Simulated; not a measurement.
# Pt2H8Rb4, a composed functional: a self-consistent calculation at fixed positions

Program: an electronic-structure code (development build), plane waves with its own PAW datasets. The cell is a known structure type with other elements put in, then strained and with its atoms displaced. It was generated, and needn't be a real material.

## Input

Lengths are in Å, energies in eV and positions fractional. Keys for the starting density, mixing and convergence are left out.

```yaml
crystal:
  lattice:
    - [5.780296, -0.110111, 0.022731]
    - [-0.110111, 5.615195, -0.008753]
    - [0.032924, -0.012678, 8.409733]
  atoms:
    - { symbol: Pt, position: [0.000571, 0.99179, 0.002047] }
    - { symbol: Pt, position: [0.501457, 0.499707, 0.496008] }
    - { symbol: H, position: [0.206279, 0.205733, 0.998517] }
    - { symbol: H, position: [0.295318, 0.687365, 0.503952] }
    - { symbol: H, position: [0.801331, 0.820068, 0.002519] }
    - { symbol: H, position: [0.686139, 0.300177, 0.499317] }
    - { symbol: H, position: [0.006757, 0.992247, 0.191471] }
    - { symbol: H, position: [0.493688, 0.497349, 0.693066] }
    - { symbol: H, position: [0.503449, 0.488674, 0.303643] }
    - { symbol: H, position: [0.002079, 0.998515, 0.806954] }
    - { symbol: Rb, position: [0.994462, 0.504693, 0.24473] }
    - { symbol: Rb, position: [0.012807, 0.487234, 0.754686] }
    - { symbol: Rb, position: [0.50094, 0.010154, 0.24436] }
    - { symbol: Rb, position: [0.509732, 0.012249, 0.737185] }
kpoints:
  mp_grid: { grid: [3, 3, 2], shift: [0.5, 0.5, 0.5] }
magnetization:
  spin_polarized: false
scf:
  occupations: { method: fermi_dirac }
  lower_state_search: "off"
hamiltonian:
  pseudopotentials: { kind: paw }
  xc: { exchange: { rpbe: 0.84, pbe: 0.16 }, correlation: lyp }
basis:
  ecutwfc: 420
```

## Result

- Free energy: -38263.7728 eV per cell, -2733.1266 eV per atom (its zero depends on the PAW datasets)
- Energy extrapolated to zero smearing: -38263.7728 eV per cell
- Valence electrons: 80
- k-points at the start of the run: 9
- Spin: not polarised

Electrons near each atom are the smooth valence density's integral over a sphere (radii in Å: Pt 1.40, H 0.66, Rb 1.40). The spheres may overlap, only waves up to 11 Å⁻¹ are summed, and the values aren't ionic charges.

| Atom | Electrons |
|---|---|
| Pt 1 | 17.55 |
| Pt 2 | 17.45 |
| H 3 | 0.73 |
| H 4 | 0.75 |
| H 5 | 0.86 |
| H 6 | 0.78 |
| H 7 | 0.77 |
| H 8 | 0.73 |
| H 9 | 0.75 |
| H 10 | 0.74 |
| Rb 11 | 7.47 |
| Rb 12 | 7.47 |
| Rb 13 | 7.47 |
| Rb 14 | 7.47 |

Long-wave Fourier components of the smooth valence density, as its integral over the cell times exp(-iG·r), in electrons:

| h k l | d, Å | Re | Im |
|---|---|---|---|
| 0 0 1 | 8.409 | 0.17 | -0.65 |
| 1 0 0 | 5.777 | -0.10 | 0.09 |
| 0 1 0 | 5.612 | -0.03 | -0.65 |
| 1 0 1 | 4.779 | 33.0 | -0.03 |
| 1 0 -1 | 4.745 | 32.0 | -0.42 |
| 0 1 -1 | 4.674 | 30.3 | 0.61 |
| 0 1 1 | 4.662 | 31.7 | 0.96 |
| 0 0 2 | 4.205 | 5.25 | -1.13 |
| 1 -1 0 | 4.105 | 8.45 | -0.88 |
| 1 1 0 | 3.950 | 8.34 | 2.09 |
| 1 -1 1 | 3.700 | 1.42 | -0.87 |
| 1 -1 -1 | 3.678 | 4.52 | -0.02 |
| 1 1 1 | 3.580 | -3.46 | 0.22 |
| 1 1 -1 | 3.571 | -2.75 | 1.04 |

This state isn't known to be the ground state.
